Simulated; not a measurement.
# CAu2, r2SCAN: a self-consistent calculation at fixed positions

Program: an electronic-structure code (development build), plane waves with its own PAW datasets. The cell is a known structure type with other elements put in, then strained and with its atoms displaced. It was generated, and needn't be a real material.

## Input

Lengths are in Å, energies in eV and positions fractional. Keys for the starting density, mixing and convergence are left out.

```yaml
crystal:
  lattice:
    - [0.015322, 3.29684, -0.030018]
    - [3.294081, 0.015322, -0.012986]
    - [1.670604, 1.692842, -4.029787]
  atoms:
    - { symbol: C, position: [0.006954, 0.949984, 0.949081] }
    - { symbol: Au, position: [0.278547, 0.459952, 0.378233] }
    - { symbol: Au, position: [0.635989, 0.668971, 0.762607] }
kpoints:
  mp_grid: { grid: [6, 6, 5], shift: [0.5, 0.0, 0.5] }
magnetization:
  spin_polarized: false
scf:
  occupations: { method: fermi_dirac }
  lower_state_search: "off"
hamiltonian:
  pseudopotentials: { kind: paw }
  xc: r2scan
basis:
  ecutwfc: 500
```

## Result

- Free energy: -26573.4679 eV per cell, -8857.8226 eV per atom (its zero depends on the PAW datasets)
- Energy extrapolated to zero smearing: -26573.4551 eV per cell
- Valence electrons: 42
- k-points at the start of the run: 90
- Spin: not polarised

Electrons near each atom are the smooth valence density's integral over a sphere (radii in Å: C 1.06, Au 1.40). The spheres may overlap, only waves up to 11 Å⁻¹ are summed, and the values aren't ionic charges.

| Atom | Electrons |
|---|---|
| C 1 | 3.42 |
| Au 2 | 18.03 |
| Au 3 | 18.17 |

Long-wave Fourier components of the smooth valence density, as its integral over the cell times exp(-iG·r), in electrons:

| h k l | d, Å | Re | Im |
|---|---|---|---|
| 0 0 1 | 4.008 | -6.44 | 5.17 |
| 1 0 1 | 3.068 | -14.0 | 3.48 |
| 0 1 1 | 3.055 | -2.65 | 6.46 |
| 0 1 0 | 3.038 | -15.0 | 8.04 |
| 1 0 0 | 3.029 | -7.55 | -2.81 |
| 1 1 1 | 2.341 | 16.1 | -8.90 |
| 1 -1 0 | 2.319 | 13.8 | 9.37 |
| 1 0 2 | 2.094 | 12.5 | -7.53 |
| 0 1 2 | 2.083 | 4.81 | -13.6 |
| 0 1 -1 | 2.067 | 13.9 | 0.46 |
| 1 0 -1 | 2.057 | 12.3 | 9.30 |
| 1 1 2 | 2.038 | -3.00 | 7.03 |
| 1 -1 1 | 2.014 | 2.58 | 0.25 |
| 1 1 0 | 2.005 | -1.87 | 0.73 |

This state isn't known to be the ground state.
